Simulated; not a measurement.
# F6CdSn, PBE with spin-orbit coupling: a self-consistent calculation at fixed positions

Program: an electronic-structure code (development build), plane waves with its own PAW datasets. The cell matches entry 1537438 of the Crystallography Open Database, at 0.985 times its volume per atom.

## Input

Lengths are in Å, energies in eV and positions fractional. Keys for the starting density, mixing and convergence are left out.

```yaml
crystal:
  lattice:
    - [5.343626, 0.0, 0.0]
    - [-2.671813, 4.62772, 0.0]
    - [0.0, -3.085143, 4.799641]
  atoms:
    - { symbol: F, position: [0.421, 0.23, 0.249] }
    - { symbol: F, position: [0.019, 0.44, 0.249] }
    - { symbol: F, position: [0.809, 0.828, 0.249] }
    - { symbol: F, position: [0.579, 0.77, 0.751] }
    - { symbol: F, position: [0.981, 0.56, 0.751] }
    - { symbol: F, position: [0.191, 0.172, 0.751] }
    - { symbol: Cd, position: [0.5, 0.0, 0.5] }
    - { symbol: Sn, position: [0.0, 0.0, 0.0] }
kpoints:
  mp_grid: { grid: [4, 5, 4], shift: [0.0, 0.0, 0.5] }
magnetization:
  noncollinear: true
  spin_orbit: true
scf:
  occupations: { method: fermi_dirac }
hamiltonian:
  pseudopotentials: { kind: paw_fr }
  xc: pbe
basis:
  ecutwfc: 420
```

## Result

- Free energy: -19135.1245 eV per cell, -2391.8906 eV per atom (its zero depends on the PAW datasets)
- Energy extrapolated to zero smearing: -19135.1245 eV per cell
- Valence electrons: 76
- k-points at the start of the run: 40
- Spin: spinor wavefunctions, with every site's spin moment under 0.01 μB

Electrons near each atom are the smooth valence density's integral over a sphere (radii in Å: F 0.96, Cd 1.40, Sn 1.40). The spheres may overlap, only waves up to 11 Å⁻¹ are summed, and the values aren't ionic charges.

| Atom | Electrons |
|---|---|
| F 1 | 6.67 |
| F 2 | 6.67 |
| F 3 | 6.67 |
| F 4 | 6.67 |
| F 5 | 6.67 |
| F 6 | 6.67 |
| Cd 7 | 18.27 |
| Sn 8 | 12.48 |

Long-wave Fourier components of the smooth valence density, as its integral over the cell times exp(-iG·r), in electrons:

| h k l | d, Å | Re | Im |
|---|---|---|---|
| 0 0 1 | 4.800 | -5.72 | 0.00 |
| 0 1 -1 | 4.406 | 0.11 | 0.00 |
| 1 0 0 | 4.406 | 0.11 | 0.00 |
| 1 -1 0 | 4.406 | 0.11 | 0.00 |
| 1 0 -1 | 3.893 | 20.7 | 0.00 |
| 1 -1 1 | 3.893 | 20.7 | 0.00 |
| 0 1 0 | 3.893 | 20.7 | 0.00 |
| 0 1 -2 | 2.841 | 24.2 | 0.00 |
| 1 0 1 | 2.841 | 24.2 | 0.00 |
| 1 -1 -1 | 2.841 | 24.2 | 0.00 |
| 1 1 -1 | 2.672 | 6.09 | 0.00 |
| 1 -2 1 | 2.672 | 6.09 | 0.00 |
| 2 -1 0 | 2.672 | 6.09 | 0.00 |
| 0 1 1 | 2.445 | -9.51 | 0.00 |

This state isn't known to be the ground state.
